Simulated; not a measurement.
# O8Be6Sr2, BLYP: a self-consistent calculation at fixed positions

Program: an electronic-structure code (development build), plane waves with its own PAW datasets. The cell is disordered. It was generated, and needn't be a real material.

## Input

Lengths are in Å, energies in eV and positions fractional. Keys for the starting density, mixing and convergence are left out.

```yaml
crystal:
  lattice:
    - [5.240728, -0.042506, 3.538627]
    - [-0.48864, 5.107642, 0.464953]
    - [-0.932636, -0.691155, 5.449374]
  atoms:
    - { symbol: O, position: [0.586785, 0.771501, 0.678587] }
    - { symbol: O, position: [0.930406, 0.436975, 0.624353] }
    - { symbol: Be, position: [0.695757, 0.164364, 0.921234] }
    - { symbol: Be, position: [0.061613, 0.62681, 0.827648] }
    - { symbol: O, position: [0.428355, 0.955215, 0.947139] }
    - { symbol: O, position: [0.834736, 0.32672, 0.3428] }
    - { symbol: O, position: [0.966258, 0.051237, 0.033723] }
    - { symbol: O, position: [0.611539, 0.100185, 0.63328] }
    - { symbol: O, position: [0.656181, 0.451327, 0.639905] }
    - { symbol: O, position: [0.266818, 0.337262, 0.64906] }
    - { symbol: Sr, position: [0.317316, 0.472252, 0.087532] }
    - { symbol: Sr, position: [0.036563, 0.971136, 0.474513] }
    - { symbol: Be, position: [0.753854, 0.707897, 0.284047] }
    - { symbol: Be, position: [0.724311, 0.750821, 0.926726] }
    - { symbol: Be, position: [0.554393, 0.181679, 0.333606] }
    - { symbol: Be, position: [0.392702, 0.69557, 0.498177] }
kpoints:
  mp_grid: { grid: [3, 4, 4], shift: [0.5, 0.5, 0.5] }
magnetization:
  spin_polarized: false
scf:
  occupations: { method: fermi_dirac }
  lower_state_search: "off"
hamiltonian:
  pseudopotentials: { kind: paw }
  xc: blyp
basis:
  ecutwfc: 420
```

## Result

- Free energy: -12202.2200 eV per cell, -762.6387 eV per atom (its zero depends on the PAW datasets)
- Energy extrapolated to zero smearing: -12202.1018 eV per cell
- Valence electrons: 80
- k-points at the start of the run: 24
- Spin: not polarised

Electrons near each atom are the smooth valence density's integral over a sphere (radii in Å: O 0.95, Be 1.31, Sr 1.40). The spheres may overlap, only waves up to 11 Å⁻¹ are summed, and the values aren't ionic charges.

| Atom | Electrons |
|---|---|
| O 1 | 5.69 |
| O 2 | 5.56 |
| Be 3 | 2.11 |
| Be 4 | 2.03 |
| O 5 | 5.57 |
| O 6 | 5.54 |
| O 7 | 5.42 |
| O 8 | 5.63 |
| O 9 | 5.59 |
| O 10 | 5.53 |
| Sr 11 | 8.20 |
| Sr 12 | 8.23 |
| Be 13 | 1.86 |
| Be 14 | 2.05 |
| Be 15 | 1.96 |
| Be 16 | 2.05 |

Long-wave Fourier components of the smooth valence density, as the integral over the cell of the density times exp(-iG·r), in electrons:

| h k l | d, Å | Re | Im |
|---|---|---|---|
| 1 0 0 | 5.767 | -1.70 | 5.47 |
| 0 1 0 | 5.149 | -0.37 | -8.83 |
| 0 0 1 | 5.083 | -9.08 | 12.1 |
| 1 0 1 | 4.947 | -8.70 | -19.1 |
| 1 -1 0 | 3.899 | 0.44 | 6.49 |
| 1 1 0 | 3.785 | 2.70 | -3.93 |
| 0 1 -1 | 3.627 | 6.36 | 5.76 |
| 1 -1 1 | 3.623 | 2.79 | 4.40 |
| 0 1 1 | 3.608 | 3.48 | 3.49 |
| 1 1 1 | 3.514 | 0.98 | -6.14 |
| 1 0 -1 | 3.216 | -1.32 | -0.33 |
| 2 0 1 | 3.114 | 11.3 | 13.8 |
| 2 0 0 | 2.883 | 4.80 | 2.06 |
| 1 0 2 | 2.784 | 5.62 | -0.34 |

This state isn't known to be the ground state.
